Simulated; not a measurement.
# TbRh3B2, r2SCAN: a self-consistent calculation at fixed positions

Program: an electronic-structure code (development build), plane waves with its own PAW datasets. The cell is a known structure type with other elements put in, at an estimated volume. It was generated, and needn't be a real material.

## Input

Lengths are in Å, energies in eV and positions fractional. Keys for the starting density, mixing and convergence are left out.

```yaml
crystal:
  lattice:
    - [2.69477685, 4.65223693, 0.0]
    - [2.69477685, -4.65223693, 0.0]
    - [0.01903102, 0.0, -3.1151782]
  atoms:
    - { symbol: Tb, position: [0.0, 0.0, 0.0], spin: 6.0 }
    - { symbol: Rh, position: [0.5, 0.5, 0.5], spin: 1.0 }
    - { symbol: Rh, position: [0.5, 0.0, 0.5], spin: 1.0 }
    - { symbol: Rh, position: [0.0, 0.5, 0.5], spin: 1.0 }
    - { symbol: B, position: [0.336, 0.664, 0.0], spin: 0.0 }
    - { symbol: B, position: [0.664, 0.336, 0.0], spin: 0.0 }
kpoints:
  mp_grid: { grid: [4, 4, 6], shift: [0.5, 0.5, 0.0] }
magnetization:
  spin_polarized: true
scf:
  occupations: { method: fermi_dirac }
hamiltonian:
  pseudopotentials: { kind: paw }
  xc: r2scan
basis:
  ecutwfc: 500
```

## Result

- Free energy: -29520.5066 eV per cell, -4920.0844 eV per atom (its zero depends on the PAW datasets)
- Energy extrapolated to zero smearing: -29520.4682 eV per cell
- Valence electrons: 76
- k-points at the start of the run: 32
- Spin: collinear
- Total spin moment of the cell: about 6.0 μB

Electrons near each atom are the smooth valence density's integral over a sphere (radii in Å: Tb 1.40, Rh 1.40, B 1.15). The spheres may overlap, only waves up to 11 Å⁻¹ are summed, and the values aren't ionic charges. The spin moments are the program's own, from other spheres that don't overlap.

| Atom | Electrons | Spin moment, μB |
|---|---|---|
| Tb 1 | 16.78 | 6.02 |
| Rh 2 | 16.76 | -0.02 |
| Rh 3 | 16.70 | -0.03 |
| Rh 4 | 16.70 | -0.03 |
| B 5 | 3.02 | -0.01 |
| B 6 | 3.02 | -0.01 |

Long-wave Fourier components of the smooth valence density, as its integral over the cell times exp(-iG·r), in electrons:

| h k l | d, Å | Re | Im |
|---|---|---|---|
| 0 1 0 | 4.664 | -1.18 | 0.00 |
| 1 0 0 | 4.664 | -1.18 | 0.00 |
| 1 -1 0 | 4.652 | -1.00 | 0.00 |
| 0 0 1 | 3.115 | -18.5 | 0.00 |
| 1 1 0 | 2.695 | 2.82 | 0.00 |
| 1 -2 0 | 2.688 | 2.81 | 0.00 |
| 2 -1 0 | 2.688 | 2.81 | 0.00 |
| 0 1 1 | 2.597 | 18.4 | 0.00 |
| 1 0 1 | 2.597 | 18.4 | 0.00 |
| 1 -1 1 | 2.588 | 18.4 | 0.00 |
| 1 -1 -1 | 2.588 | 18.4 | 0.00 |
| 0 1 -1 | 2.584 | 18.3 | 0.00 |
| 1 0 -1 | 2.584 | 18.3 | 0.00 |
| 0 2 0 | 2.332 | 33.0 | 0.00 |

This state isn't known to be the ground state. An open f shell has many self-consistent states, and a run often ends in a higher one.
